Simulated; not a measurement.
# Hf6Si6Ni4, PBE: a self-consistent calculation at fixed positions

Program: an electronic-structure code (development build), plane waves with its own PAW datasets. The cell is strained, with displaced atoms. It was generated, and needn't be a real material.

## Input

Lengths are in Å, energies in eV and positions fractional. Keys for the starting density, mixing and convergence are left out.

```yaml
crystal:
  lattice:
    - [3.76447, 0.002053, -0.000567]
    - [1.879593, -4.846265, -0.001195]
    - [0.001925, -0.002403, -12.792489]
  atoms:
    - { symbol: Hf, position: [0.214762, 0.711512, 0.76319] }
    - { symbol: Hf, position: [0.91958, 0.264388, 0.249644] }
    - { symbol: Si, position: [0.837218, 0.322124, 0.754408] }
    - { symbol: Si, position: [0.142375, 0.649406, 0.243902] }
    - { symbol: Si, position: [0.118032, 0.795456, 0.964318] }
    - { symbol: Si, position: [0.881888, 0.234812, 0.466374] }
    - { symbol: Si, position: [0.897985, 0.230979, 0.036251] }
    - { symbol: Si, position: [0.118668, 0.808346, 0.534902] }
    - { symbol: Ni, position: [0.721837, 0.568414, 0.900799] }
    - { symbol: Ni, position: [0.271347, 0.433528, 0.424999] }
    - { symbol: Ni, position: [0.284721, 0.436034, 0.088077] }
    - { symbol: Ni, position: [0.790312, 0.555343, 0.593153] }
    - { symbol: Hf, position: [0.435402, 0.145283, 0.890929] }
    - { symbol: Hf, position: [0.557473, 0.89203, 0.384227] }
    - { symbol: Hf, position: [0.557273, 0.851984, 0.12258] }
    - { symbol: Hf, position: [0.394654, 0.141419, 0.620362] }
kpoints:
  mp_grid: { grid: [5, 4, 2], shift: [0.5, 0.0, 0.0] }
magnetization:
  spin_polarized: false
scf:
  occupations: { method: fermi_dirac }
  lower_state_search: "off"
hamiltonian:
  pseudopotentials: { kind: paw }
  xc: pbe
basis:
  ecutwfc: 420
```

## Result

- Free energy: -121513.0978 eV per cell, -7594.5686 eV per atom (its zero depends on the PAW datasets)
- Energy extrapolated to zero smearing: -121512.9645 eV per cell
- Valence electrons: 252
- k-points at the start of the run: 22
- Spin: not polarised

Electrons near each atom are the smooth valence density's integral over a sphere (radii in Å: Hf 1.40, Si 1.40, Ni 1.38). The spheres may overlap, only waves up to 11 Å⁻¹ are summed, and the values aren't ionic charges.

| Atom | Electrons |
|---|---|
| Hf 1 | 24.17 |
| Hf 2 | 24.15 |
| Si 3 | 3.99 |
| Si 4 | 3.91 |
| Si 5 | 4.06 |
| Si 6 | 4.30 |
| Si 7 | 4.11 |
| Si 8 | 4.07 |
| Ni 9 | 18.35 |
| Ni 10 | 18.27 |
| Ni 11 | 18.35 |
| Ni 12 | 18.18 |
| Hf 13 | 24.22 |
| Hf 14 | 24.12 |
| Hf 15 | 24.18 |
| Hf 16 | 24.21 |

Long-wave Fourier components of the smooth valence density, as the integral over the cell of the density times exp(-iG·r), in electrons:

| h k l | d, Å | Re | Im |
|---|---|---|---|
| 0 0 1 | 12.793 | 1.74 | 1.63 |
| 0 0 2 | 6.396 | -2.96 | 2.08 |
| 0 1 0 | 4.847 | -9.32 | -4.72 |
| 0 1 1 | 4.533 | -12.4 | -3.09 |
| 0 1 -1 | 4.532 | 7.66 | 11.8 |
| 0 0 3 | 4.264 | -9.86 | 1.94 |
| 0 1 2 | 3.864 | -9.99 | -0.17 |
| 0 1 -2 | 3.863 | -7.71 | -7.03 |
| 1 0 0 | 3.510 | -44.8 | -15.5 |
| 1 1 0 | 3.508 | -57.0 | -10.0 |
| 1 0 1 | 3.385 | 9.87 | -5.18 |
| 1 0 -1 | 3.385 | -25.1 | 8.14 |
| 1 1 1 | 3.383 | -5.59 | 6.38 |
| 1 1 -1 | 3.383 | 23.8 | -6.15 |

This state isn't known to be the ground state. Spin polarisation was switched off, and a magnetic state may lie much lower.
